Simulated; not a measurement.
# O7Be4Te, r2SCAN with spin-orbit coupling: a self-consistent calculation at fixed positions

Program: an electronic-structure code (development build), plane waves with its own PAW datasets. The cell is strained, with displaced atoms. It was generated, and needn't be a real material.

## Input

Lengths are in Å, energies in eV and positions fractional. Keys for the starting density, mixing and convergence are left out.

```yaml
crystal:
  lattice:
    - [-0.08144, 3.871375, 3.916523]
    - [3.836323, 0.029148, 3.805936]
    - [3.930853, 3.855317, -0.065382]
  atoms:
    - { symbol: O, position: [0.754065, 0.74522, 0.758468] }
    - { symbol: O, position: [0.755103, 0.244245, 0.246951] }
    - { symbol: O, position: [0.732492, 0.264985, 0.748954] }
    - { symbol: O, position: [0.269154, 0.74872, 0.740104] }
    - { symbol: O, position: [0.265148, 0.73609, 0.246038] }
    - { symbol: O, position: [0.750517, 0.746978, 0.255007] }
    - { symbol: O, position: [0.252003, 0.242976, 0.753104] }
    - { symbol: Be, position: [0.627942, 0.631552, 0.629906] }
    - { symbol: Be, position: [0.122915, 0.625647, 0.627664] }
    - { symbol: Be, position: [0.621436, 0.64076, 0.112403] }
    - { symbol: Be, position: [0.621318, 0.122939, 0.617158] }
    - { symbol: Te, position: [0.003805, 0.979652, 0.017381] }
kpoints:
  mp_grid: { grid: [4, 4, 4], shift: [0.5, 0.5, 0.5] }
magnetization:
  noncollinear: true
  spin_orbit: true
scf:
  occupations: { method: fermi_dirac, width: 0.0322 }
hamiltonian:
  pseudopotentials: { kind: paw_fr }
  xc: r2scan
basis:
  ecutwfc: 500
```

## Result

- Free energy: -11345.7461 eV per cell, -945.4788 eV per atom (its zero depends on the PAW datasets)
- Energy extrapolated to zero smearing: -11345.7461 eV per cell
- Valence electrons: 66
- k-points at the start of the run: 32
- Spin: spinor wavefunctions, with every site's spin moment under 0.01 μB

Electrons near each atom are the smooth valence density's integral over a sphere (radii in Å: O 0.95, Be 1.31, Te 1.40). The spheres may overlap, only waves up to 11 Å⁻¹ are summed, and the values aren't ionic charges.

| Atom | Electrons |
|---|---|
| O 1 | 5.96 |
| O 2 | 5.85 |
| O 3 | 5.81 |
| O 4 | 5.83 |
| O 5 | 5.89 |
| O 6 | 5.88 |
| O 7 | 5.84 |
| Be 8 | 4.29 |
| Be 9 | 3.63 |
| Be 10 | 4.04 |
| Be 11 | 3.81 |
| Te 12 | 14.94 |

Long-wave Fourier components of the smooth valence density, as the integral over the cell of the density times exp(-iG·r), in electrons:

| h k l | d, Å | Re | Im |
|---|---|---|---|
| 1 0 0 | 4.569 | 8.94 | 6.52 |
| 0 0 1 | 4.543 | 10.5 | 5.60 |
| 1 1 1 | 4.445 | 10.7 | -6.81 |
| 0 1 0 | 4.400 | 9.48 | 8.11 |
| 0 1 1 | 3.921 | 15.8 | -0.15 |
| 1 1 0 | 3.891 | 15.6 | 0.33 |
| 1 0 1 | 3.849 | 15.6 | -1.99 |
| 1 0 -1 | 2.826 | 4.19 | 1.67 |
| 2 1 1 | 2.752 | 4.07 | -1.39 |
| 1 1 2 | 2.752 | 4.03 | -2.15 |
| 1 -1 0 | 2.741 | 4.20 | -1.05 |
| 0 1 -1 | 2.720 | 3.86 | 1.97 |
| 1 2 1 | 2.702 | 3.99 | 0.72 |
| 1 -1 -1 | 2.389 | 6.49 | -3.98 |

This state isn't known to be the ground state.
